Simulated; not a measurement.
# Cr2S2O8, PBE +U: a self-consistent calculation at fixed positions

Program: an electronic-structure code (development build), plane waves with its own PAW datasets. The cell is a known structure type with other elements put in, at an estimated volume. It was generated, and needn't be a real material.

## Input

Lengths are in Å, energies in eV and positions fractional. Keys for the starting density, mixing and convergence are left out.

```yaml
crystal:
  lattice:
    - [2.51968109, 3.83551978, 0.0]
    - [2.51968109, -3.83551978, 0.0]
    - [0.0, 0.0, -6.30501793]
  atoms:
    - { symbol: Cr, position: [0.0, 0.0, 0.0], spin: 3.0 }
    - { symbol: Cr, position: [0.0, 0.0, 0.5], spin: -3.0 }
    - { symbol: S, position: [0.35104, 0.64896, 0.75] }
    - { symbol: S, position: [0.64896, 0.35104, 0.25] }
    - { symbol: O, position: [0.24966, 0.75034, 0.93736] }
    - { symbol: O, position: [0.75034, 0.24966, 0.43736] }
    - { symbol: O, position: [0.75034, 0.24966, 0.06264] }
    - { symbol: O, position: [0.24966, 0.75034, 0.56264] }
    - { symbol: O, position: [0.69639, 0.77147, 0.75] }
    - { symbol: O, position: [0.30361, 0.22853, 0.25] }
    - { symbol: O, position: [0.77147, 0.69639, 0.25] }
    - { symbol: O, position: [0.22853, 0.30361, 0.75] }
kpoints:
  mp_grid: { grid: [4, 4, 3], shift: [0.5, 0.5, 0.5] }
magnetization:
  spin_polarized: true
scf:
  occupations: { method: fermi_dirac }
  lower_state_search: "off"
hamiltonian:
  pseudopotentials: { kind: paw }
  xc: pbe
  hubbard:
    projectors: atomic
    sites: [{ species: Cr, l: d, u: 5.25, j: 0.88 }]
total_charge: -2
basis:
  ecutwfc: 420
```

## Result

- Free energy: -13064.1163 eV per cell, -1088.6764 eV per atom (its zero depends on the PAW datasets)
- Energy extrapolated to zero smearing: -13064.1160 eV per cell
- Valence electrons: 90
- k-points at the start of the run: 16
- Spin: collinear
- Total spin moment of the cell: about 0.0 μB

Electrons near each atom are the smooth valence density's integral over a sphere (radii in Å: Cr 1.40, S 1.32, O 0.95). The spheres may overlap, only waves up to 11 Å⁻¹ are summed, and the values aren't ionic charges. The spin moments are the program's own, from other spheres that don't overlap.

| Atom | Electrons | Spin moment, μB |
|---|---|---|
| Cr 1 | 14.19 | 3.49 |
| Cr 2 | 14.19 | -3.49 |
| S 3 | 11.32 | 0.00 |
| S 4 | 11.32 | 0.00 |
| O 5 | 6.16 | -0.01 |
| O 6 | 6.16 | 0.01 |
| O 7 | 6.16 | -0.01 |
| O 8 | 6.16 | 0.01 |
| O 9 | 6.12 | 0.00 |
| O 10 | 6.12 | 0.00 |
| O 11 | 6.12 | 0.00 |
| O 12 | 6.12 | 0.00 |

Long-wave Fourier components of the smooth valence density, as its integral over the cell times exp(-iG·r), in electrons:

| h k l | d, Å | Re | Im |
|---|---|---|---|
| 0 1 0 | 4.212 | 16.4 | 0.00 |
| 1 0 0 | 4.212 | 16.4 | 0.00 |
| 1 -1 0 | 3.836 | 17.7 | 0.00 |
| 0 1 1 | 3.502 | -12.6 | 0.00 |
| 0 1 -1 | 3.502 | 12.6 | 0.00 |
| 1 0 1 | 3.502 | 12.6 | 0.00 |
| 1 0 -1 | 3.502 | -12.6 | 0.00 |
| 1 -1 1 | 3.277 | -13.6 | 0.00 |
| 1 -1 -1 | 3.277 | 13.6 | 0.00 |
| 0 0 2 | 3.152 | 9.49 | 0.00 |
| 0 1 2 | 2.524 | 20.7 | 0.00 |
| 0 1 -2 | 2.524 | 20.7 | 0.00 |
| 1 0 2 | 2.524 | 20.7 | 0.00 |
| 1 0 -2 | 2.524 | 20.7 | 0.00 |

This state isn't known to be the ground state.
